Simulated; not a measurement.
# Sr2Rh4, r2SCAN: a self-consistent calculation at fixed positions

Program: an electronic-structure code (development build), plane waves with its own PAW datasets. The cell is a known structure type with other elements put in, at an estimated volume. It was generated, and needn't be a real material.

## Input

Lengths are in Å, energies in eV and positions fractional. Keys for the starting density, mixing and convergence are left out.

```yaml
crystal:
  lattice:
    - [0.0, 3.88036057, 3.88036057]
    - [3.88036057, 0.0, 3.88036057]
    - [3.88036057, 3.88036057, 0.0]
  atoms:
    - { symbol: Sr, position: [0.0, 0.0, 0.0] }
    - { symbol: Sr, position: [0.25, 0.25, 0.25] }
    - { symbol: Rh, position: [0.625, 0.625, 0.625] }
    - { symbol: Rh, position: [0.125, 0.625, 0.625] }
    - { symbol: Rh, position: [0.625, 0.625, 0.125] }
    - { symbol: Rh, position: [0.625, 0.125, 0.625] }
kpoints:
  mp_grid: { grid: [4, 4, 4], shift: [0.0, 0.0, 0.0] }
magnetization:
  spin_polarized: false
scf:
  occupations: { method: tetrahedron }
  lower_state_search: "off"
hamiltonian:
  pseudopotentials: { kind: paw }
  xc: r2scan
basis:
  ecutwfc: 500
```

## Result

- Free energy: -32772.8021 eV per cell, -5462.1337 eV per atom (its zero depends on the PAW datasets)
- Valence electrons: 88
- k-points at the start of the run: 8
- Spin: not polarised

Electrons near each atom are the smooth valence density's integral over a sphere (radii in Å: Sr 1.40, Rh 1.40). The spheres may overlap, only waves up to 11 Å⁻¹ are summed, and the values aren't ionic charges.

| Atom | Electrons |
|---|---|
| Sr 1 | 8.17 |
| Sr 2 | 8.17 |
| Rh 3 | 16.25 |
| Rh 4 | 16.25 |
| Rh 5 | 16.25 |
| Rh 6 | 16.25 |

Long-wave Fourier components of the smooth valence density, as its integral over the cell times exp(-iG·r), in electrons:

| h k l | d, Å | Re | Im |
|---|---|---|---|
| 0 1 0 | 4.481 | -12.7 | 12.7 |
| 1 0 0 | 4.481 | -12.7 | 12.7 |
| 0 0 1 | 4.481 | -12.7 | 12.7 |
| 1 1 1 | 4.481 | -12.7 | -12.7 |
| 1 2 1 | 2.744 | 8.06 | 0.00 |
| 1 -1 0 | 2.744 | 8.06 | 0.00 |
| 2 1 1 | 2.744 | 8.06 | 0.00 |
| 0 1 -1 | 2.744 | 8.06 | 0.00 |
| 1 0 -1 | 2.744 | 8.06 | 0.00 |
| 1 1 2 | 2.744 | 8.06 | 0.00 |
| 0 2 1 | 2.340 | 15.0 | 15.0 |
| 1 2 0 | 2.340 | 15.0 | 15.0 |
| 1 -1 1 | 2.340 | 15.0 | -15.0 |
| 1 -1 -1 | 2.340 | 15.0 | 15.0 |

This state isn't known to be the ground state.
